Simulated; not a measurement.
# Cr2O4H2Rh4Nb4, PBE: a self-consistent calculation at fixed positions

Program: an electronic-structure code (development build), plane waves with its own PAW datasets. The cell is a stack of two films. It was generated, and needn't be a real material.

## Input

Lengths are in Å, energies in eV and positions fractional. Keys for the starting density, mixing and convergence are left out.

```yaml
crystal:
  lattice:
    - [3.563024, -0.050624, 0.050844]
    - [1.845707, -4.567094, 0.067768]
    - [0.192749, -0.126595, 13.430802]
  atoms:
    - { symbol: Cr, position: [0.003734, 0.430126, 0.07349] }
    - { symbol: Cr, position: [0.550061, 0.341773, 0.24448] }
    - { symbol: O, position: [0.56237, 0.260644, 0.00868] }
    - { symbol: O, position: [0.145797, 0.169808, 0.187951] }
    - { symbol: O, position: [0.418913, 0.591979, 0.134321] }
    - { symbol: O, position: [0.985338, 0.487051, 0.308879] }
    - { symbol: H, position: [0.312634, 0.806229, 0.160619] }
    - { symbol: H, position: [0.870359, 0.727191, 0.323553] }
    - { symbol: Rh, position: [0.833399, 0.511559, 0.403637] }
    - { symbol: Rh, position: [0.43745, 0.311114, 0.564397] }
    - { symbol: Rh, position: [0.045117, 0.073594, 0.71085] }
    - { symbol: Rh, position: [0.567024, 0.897978, 0.852169] }
    - { symbol: Nb, position: [0.086245, 0.919243, 0.489967] }
    - { symbol: Nb, position: [0.669945, 0.702277, 0.628029] }
    - { symbol: Nb, position: [0.275333, 0.493511, 0.783014] }
    - { symbol: Nb, position: [0.904294, 0.294453, 0.928267] }
kpoints:
  mp_grid: { grid: [6, 4, 2], shift: [0.0, 0.5, 0.5] }
magnetization:
  spin_polarized: false
scf:
  occupations: { method: cold, width: 0.1574 }
  lower_state_search: "off"
hamiltonian:
  pseudopotentials: { kind: paw }
  xc: pbe
basis:
  ecutwfc: 420
```

## Result

- Free energy: -52860.9835 eV per cell, -3303.8115 eV per atom (its zero depends on the PAW datasets)
- Energy extrapolated to zero smearing: -52860.9830 eV per cell
- Valence electrons: 174
- k-points at the start of the run: 24
- Spin: not polarised

Electrons near each atom are the smooth valence density's integral over a sphere (radii in Å: Cr 1.40, O 0.95, H 0.66, Rh 1.40, Nb 1.40). The spheres may overlap, only waves up to 11 Å⁻¹ are summed, and the values aren't ionic charges.

| Atom | Electrons |
|---|---|
| Cr 1 | 14.10 |
| Cr 2 | 13.83 |
| O 3 | 5.92 |
| O 4 | 5.65 |
| O 5 | 5.87 |
| O 6 | 6.93 |
| H 7 | 0.89 |
| H 8 | 0.90 |
| Rh 9 | 18.76 |
| Rh 10 | 16.42 |
| Rh 11 | 16.44 |
| Rh 12 | 16.37 |
| Nb 13 | 11.35 |
| Nb 14 | 11.58 |
| Nb 15 | 11.47 |
| Nb 16 | 12.66 |

Long-wave Fourier components of the smooth valence density, as its integral over the cell times exp(-iG·r), in electrons:

| h k l | d, Å | Re | Im |
|---|---|---|---|
| 0 0 1 | 13.425 | -7.58 | 15.3 |
| 0 0 2 | 6.713 | -3.59 | -3.36 |
| 0 1 0 | 4.540 | -25.9 | -25.8 |
| 0 0 3 | 4.475 | -9.25 | 1.03 |
| 0 1 1 | 4.324 | -11.0 | 18.3 |
| 0 1 -1 | 4.277 | 9.34 | -40.5 |
| 0 1 2 | 3.793 | -14.9 | -0.97 |
| 0 1 -2 | 3.729 | 5.12 | -3.31 |
| 0 0 4 | 3.356 | -2.29 | -4.57 |
| 1 1 0 | 3.347 | -4.90 | -13.0 |
| 1 0 0 | 3.284 | 3.04 | 5.44 |
| 1 1 1 | 3.273 | -7.17 | -5.31 |
| 1 1 -1 | 3.223 | -5.29 | -3.88 |
| 0 1 3 | 3.216 | 1.88 | -0.09 |

This state isn't known to be the ground state.
